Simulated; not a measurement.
# Co2BGa, a composed functional: a self-consistent calculation at fixed positions

Program: an electronic-structure code (development build), plane waves with its own PAW datasets. The cell is a known structure type with other elements put in, then strained and with its atoms displaced. It was generated, and needn't be a real material.

## Input

Lengths are in Å, energies in eV and positions fractional. Keys for the starting density, mixing and convergence are left out.

```yaml
crystal:
  lattice:
    - [0.007465, 2.742437, 2.762719]
    - [2.743395, 0.004454, 2.76573]
    - [2.751203, 2.753257, -0.003354]
  atoms:
    - { symbol: Co, position: [0.189234, 0.293178, 0.193119], spin: 3.0 }
    - { symbol: Co, position: [0.766941, 0.75508, 0.741349], spin: 3.0 }
    - { symbol: B, position: [0.490114, 0.472202, 0.543462], spin: 0.0 }
    - { symbol: Ga, position: [0.062981, 0.004962, 0.946404], spin: 0.0 }
kpoints:
  mp_grid: { grid: [6, 6, 6], shift: [0, 0, 0] }
magnetization:
  spin_polarized: true
scf:
  occupations: { method: fermi_dirac }
hamiltonian:
  pseudopotentials: { kind: paw }
  xc: { exchange: pbe, correlation: pbe, exx: { coeff: 0.131 } }
basis:
  ecutwfc: 420
```

## Result

- Free energy: -14187.8398 eV per cell, -3546.9600 eV per atom (its zero depends on the PAW datasets)
- Energy extrapolated to zero smearing: -14187.8275 eV per cell
- Valence electrons: 50
- k-points at the start of the run: 112
- Spin: collinear
- Total spin moment of the cell: about 0.6 μB

Electrons near each atom are the smooth valence density's integral over a sphere (radii in Å: Co 1.39, B 1.15, Ga 1.40). The spheres may overlap, only waves up to 11 Å⁻¹ are summed, and the values aren't ionic charges. The spin moments are the program's own, from other spheres that don't overlap.

| Atom | Electrons | Spin moment, μB |
|---|---|---|
| Co 1 | 17.32 | 0.15 |
| Co 2 | 17.15 | 0.59 |
| B 3 | 2.58 | -0.03 |
| Ga 4 | 12.88 | -0.02 |

Long-wave Fourier components of the smooth valence density, as its integral over the cell times exp(-iG·r), in electrons:

| h k l | d, Å | Re | Im |
|---|---|---|---|
| 0 0 1 | 3.186 | 11.4 | 4.29 |
| 1 1 1 | 3.181 | 0.87 | -2.16 |
| 0 1 0 | 3.174 | 4.86 | -0.08 |
| 1 0 0 | 3.169 | 13.5 | -2.84 |
| 1 1 0 | 2.766 | -15.1 | -3.00 |
| 1 0 1 | 2.746 | -11.2 | -8.35 |
| 0 1 1 | 2.744 | -14.7 | 1.17 |
| 0 1 -1 | 1.951 | 23.5 | -8.58 |
| 1 0 -1 | 1.948 | 23.9 | -5.71 |
| 1 2 1 | 1.948 | 25.5 | -0.03 |
| 2 1 1 | 1.946 | 21.6 | 2.06 |
| 1 1 2 | 1.946 | 22.5 | 8.10 |
| 1 -1 0 | 1.935 | 23.3 | 2.49 |
| 1 1 -1 | 1.667 | 3.82 | -4.11 |

This state isn't known to be the ground state.
